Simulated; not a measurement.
# Ga2Sb2O4Cl2, PBE with spin-orbit coupling: a self-consistent calculation at fixed positions

Program: an electronic-structure code (development build), plane waves with its own PAW datasets. The cell is a known structure type with other elements put in, at an estimated volume. It was generated, and needn't be a real material.

## Input

Lengths are in Å, energies in eV and positions fractional. Keys for the starting density, mixing and convergence are left out.

```yaml
crystal:
  lattice:
    - [5.324265, 0.0, 0.0]
    - [2.662132, -5.817921, 0.0]
    - [0.0, 0.0, -5.176975]
  atoms:
    - { symbol: Ga, position: [0.3812, 0.2376, 0.75] }
    - { symbol: Ga, position: [0.6188, 0.7624, 0.25] }
    - { symbol: Sb, position: [0.0795, 0.841, 0.75] }
    - { symbol: Sb, position: [0.9205, 0.159, 0.25] }
    - { symbol: O, position: [0.2183, 0.0, 0.0] }
    - { symbol: O, position: [0.7817, 0.0, 0.5] }
    - { symbol: O, position: [0.7817, 0.0, 0.0] }
    - { symbol: O, position: [0.2183, 0.0, 0.5] }
    - { symbol: Cl, position: [0.7458, 0.5084, 0.75] }
    - { symbol: Cl, position: [0.2542, 0.4916, 0.25] }
kpoints:
  mp_grid: { grid: [4, 3, 4], shift: [0.5, 0.0, 0.0] }
magnetization:
  noncollinear: true
  spin_orbit: true
scf:
  occupations: { method: fermi_dirac }
hamiltonian:
  pseudopotentials: { kind: paw_fr }
  xc: pbe
basis:
  ecutwfc: 420
```

## Result

- Free energy: -24967.2020 eV per cell, -2496.7202 eV per atom (its zero depends on the PAW datasets)
- Energy extrapolated to zero smearing: -24967.1381 eV per cell
- Valence electrons: 94
- k-points at the start of the run: 18
- Spin: spinor wavefunctions, with every site's spin moment under 0.01 μB

Electrons near each atom are the smooth valence density's integral over a sphere (radii in Å: Ga 1.40, Sb 1.40, O 0.95, Cl 1.28). The spheres may overlap, only waves up to 11 Å⁻¹ are summed, and the values aren't ionic charges.

| Atom | Electrons |
|---|---|
| Ga 1 | 11.54 |
| Ga 2 | 11.54 |
| Sb 3 | 13.74 |
| Sb 4 | 13.74 |
| O 5 | 5.79 |
| O 6 | 5.79 |
| O 7 | 5.79 |
| O 8 | 5.79 |
| Cl 9 | 6.16 |
| Cl 10 | 6.16 |

Long-wave Fourier components of the smooth valence density, as its integral over the cell times exp(-iG·r), in electrons:

| h k l | d, Å | Re | Im |
|---|---|---|---|
| 0 1 0 | 5.818 | 25.8 | 0.00 |
| 1 1 0 | 4.841 | 8.47 | 0.00 |
| 1 0 0 | 4.841 | 8.47 | 0.00 |
| 0 1 1 | 3.868 | 2.02 | 0.00 |
| 0 1 -1 | 3.868 | -2.02 | 0.00 |
| 1 0 1 | 3.536 | 14.3 | 0.00 |
| 1 0 -1 | 3.536 | -14.3 | 0.00 |
| 1 1 1 | 3.536 | -14.3 | 0.00 |
| 1 1 -1 | 3.536 | 14.3 | 0.00 |
| 1 2 0 | 3.135 | 16.8 | 0.00 |
| 1 -1 0 | 3.135 | 16.8 | 0.00 |
| 0 2 0 | 2.909 | -0.46 | 0.00 |
| 1 2 1 | 2.682 | -35.1 | 0.00 |
| 1 2 -1 | 2.682 | 35.1 | 0.00 |

This state isn't known to be the ground state.
